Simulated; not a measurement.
# La4H8, a composed functional: a self-consistent calculation at fixed positions

Program: an electronic-structure code (development build), plane waves with its own PAW datasets. The cell is a known structure type with other elements put in, at an estimated volume, with no exact symmetry. It was generated, and needn't be a real material.

## Input

Lengths are in Å, energies in eV and positions fractional. Keys for the starting density, mixing and convergence are left out.

```yaml
crystal:
  lattice:
    - [6.41158739, 0.02641804, -0.02763027]
    - [0.01601833, 3.88361239, -0.0228583]
    - [-0.0317217, -0.04327997, 7.33158442]
  atoms:
    - { symbol: La, position: [0.294017, 0.172256, 0.901089] }
    - { symbol: La, position: [0.254308, 0.779713, 0.404844] }
    - { symbol: La, position: [0.794908, 0.257835, 0.614578] }
    - { symbol: La, position: [0.779755, 0.739122, 0.091147] }
    - { symbol: H, position: [0.620482, 0.234048, 0.904163] }
    - { symbol: H, position: [0.862908, 0.702272, 0.438895] }
    - { symbol: H, position: [0.123986, 0.244038, 0.573583] }
    - { symbol: H, position: [0.36095, 0.740411, 0.094091] }
    - { symbol: H, position: [0.080947, 0.258846, 0.127057] }
    - { symbol: H, position: [0.464521, 0.792896, 0.647234] }
    - { symbol: H, position: [0.551567, 0.294381, 0.293285] }
    - { symbol: H, position: [0.932506, 0.766311, 0.859973] }
kpoints:
  mp_grid: { grid: [3, 5, 3], shift: [0.5, 0.5, 0.0] }
magnetization:
  spin_polarized: false
scf:
  occupations: { method: fermi_dirac }
  lower_state_search: "off"
hamiltonian:
  pseudopotentials: { kind: paw }
  xc: { exchange: r2scan, correlation: pbe }
basis:
  ecutwfc: 500
```

## Result

- Free energy: -25189.8228 eV per cell, -2099.1519 eV per atom (its zero depends on the PAW datasets)
- Energy extrapolated to zero smearing: -25189.7162 eV per cell
- Valence electrons: 52
- k-points at the start of the run: 23
- Spin: not polarised

Electrons near each atom are the smooth valence density's integral over a sphere (radii in Å: La 1.40, H 0.66). The spheres may overlap, only waves up to 11 Å⁻¹ are summed, and the values aren't ionic charges.

| Atom | Electrons |
|---|---|
| La 1 | 8.24 |
| La 2 | 8.18 |
| La 3 | 8.20 |
| La 4 | 8.22 |
| H 5 | 0.70 |
| H 6 | 0.68 |
| H 7 | 0.70 |
| H 8 | 0.67 |
| H 9 | 0.64 |
| H 10 | 0.64 |
| H 11 | 0.59 |
| H 12 | 0.69 |

Long-wave Fourier components of the smooth valence density, as its integral over the cell times exp(-iG·r), in electrons:

| h k l | d, Å | Re | Im |
|---|---|---|---|
| 0 0 1 | 7.331 | 0.99 | 1.24 |
| 1 0 0 | 6.411 | 1.29 | -0.16 |
| 1 0 -1 | 4.847 | -1.02 | 1.15 |
| 1 0 1 | 4.806 | -3.23 | 0.66 |
| 0 1 0 | 3.883 | 2.95 | 0.48 |
| 0 0 2 | 3.666 | 7.34 | -0.59 |
| 0 1 -1 | 3.448 | -8.89 | -1.58 |
| 0 1 1 | 3.415 | 11.2 | 1.57 |
| 1 1 0 | 3.334 | -0.67 | -3.23 |
| 1 -1 0 | 3.310 | -1.12 | -4.22 |
| 2 0 0 | 3.206 | -13.8 | 6.31 |
| 1 0 -2 | 3.194 | -12.0 | 2.12 |
| 1 0 2 | 3.171 | 14.0 | -3.73 |
| 1 1 -1 | 3.051 | -12.4 | 2.26 |

This state isn't known to be the ground state.
